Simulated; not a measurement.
# Pt4Nb2, a composed functional: a self-consistent calculation at fixed positions

Program: an electronic-structure code (development build), plane waves with its own PAW datasets. The cell is a known structure type with other elements put in, at an estimated volume. It was generated, and needn't be a real material.

## Input

Lengths are in Å, energies in eV and positions fractional. Keys for the starting density, mixing and convergence are left out.

```yaml
crystal:
  lattice:
    - [-5.3237266, 0.0, 0.0]
    - [0.0, 0.0, 3.9167418]
    - [0.0, 4.60122135, 1.9583714]
  atoms:
    - { symbol: Pt, position: [0.75, 0.62, 0.76] }
    - { symbol: Pt, position: [0.25, 0.38, 0.24] }
    - { symbol: Pt, position: [0.0, 0.0, 0.0] }
    - { symbol: Pt, position: [0.5, 0.0, 0.0] }
    - { symbol: Nb, position: [0.75, 0.33, 0.34] }
    - { symbol: Nb, position: [0.25, 0.67, 0.66] }
kpoints:
  mp_grid: { grid: [4, 5, 4], shift: [0.5, 0.0, 0.0] }
magnetization:
  spin_polarized: false
scf:
  occupations: { method: cold, width: 0.0711 }
  lower_state_search: "off"
hamiltonian:
  pseudopotentials: { kind: paw }
  xc: { exchange: { b88: 0.89, rpw86: 0.11 }, correlation: lyp }
basis:
  ecutwfc: 420
```

## Result

- Free energy: -59350.4056 eV per cell, -9891.7343 eV per atom (its zero depends on the PAW datasets)
- Energy extrapolated to zero smearing: -59350.4056 eV per cell
- Valence electrons: 98
- k-points at the start of the run: 22
- Spin: not polarised

Electrons near each atom are the smooth valence density's integral over a sphere (radii in Å: Pt 1.40, Nb 1.40). The spheres may overlap, only waves up to 11 Å⁻¹ are summed, and the values aren't ionic charges.

| Atom | Electrons |
|---|---|
| Pt 1 | 17.45 |
| Pt 2 | 17.45 |
| Pt 3 | 17.38 |
| Pt 4 | 17.38 |
| Nb 5 | 11.36 |
| Nb 6 | 11.36 |

Long-wave Fourier components of the smooth valence density, as the integral over the cell of the density times exp(-iG·r), in electrons:

| h k l | d, Å | Re | Im |
|---|---|---|---|
| 0 0 1 | 4.601 | 20.2 | 0.00 |
| 0 1 0 | 3.604 | -0.96 | 0.00 |
| 0 1 1 | 3.604 | -0.96 | 0.00 |
| 1 0 1 | 3.481 | -11.3 | 0.00 |
| 1 0 -1 | 3.481 | 11.3 | 0.00 |
| 1 1 1 | 2.984 | 3.09 | 0.00 |
| 1 -1 -1 | 2.984 | -3.09 | 0.00 |
| 1 1 0 | 2.984 | -3.09 | 0.00 |
| 1 -1 0 | 2.984 | 3.09 | 0.00 |
| 2 0 0 | 2.662 | -11.6 | 0.00 |
| 0 1 2 | 2.415 | 38.0 | 0.00 |
| 0 1 -1 | 2.415 | 38.0 | 0.00 |
| 2 0 1 | 2.304 | 20.0 | 0.00 |
| 2 0 -1 | 2.304 | 20.0 | 0.00 |

This state isn't known to be the ground state.
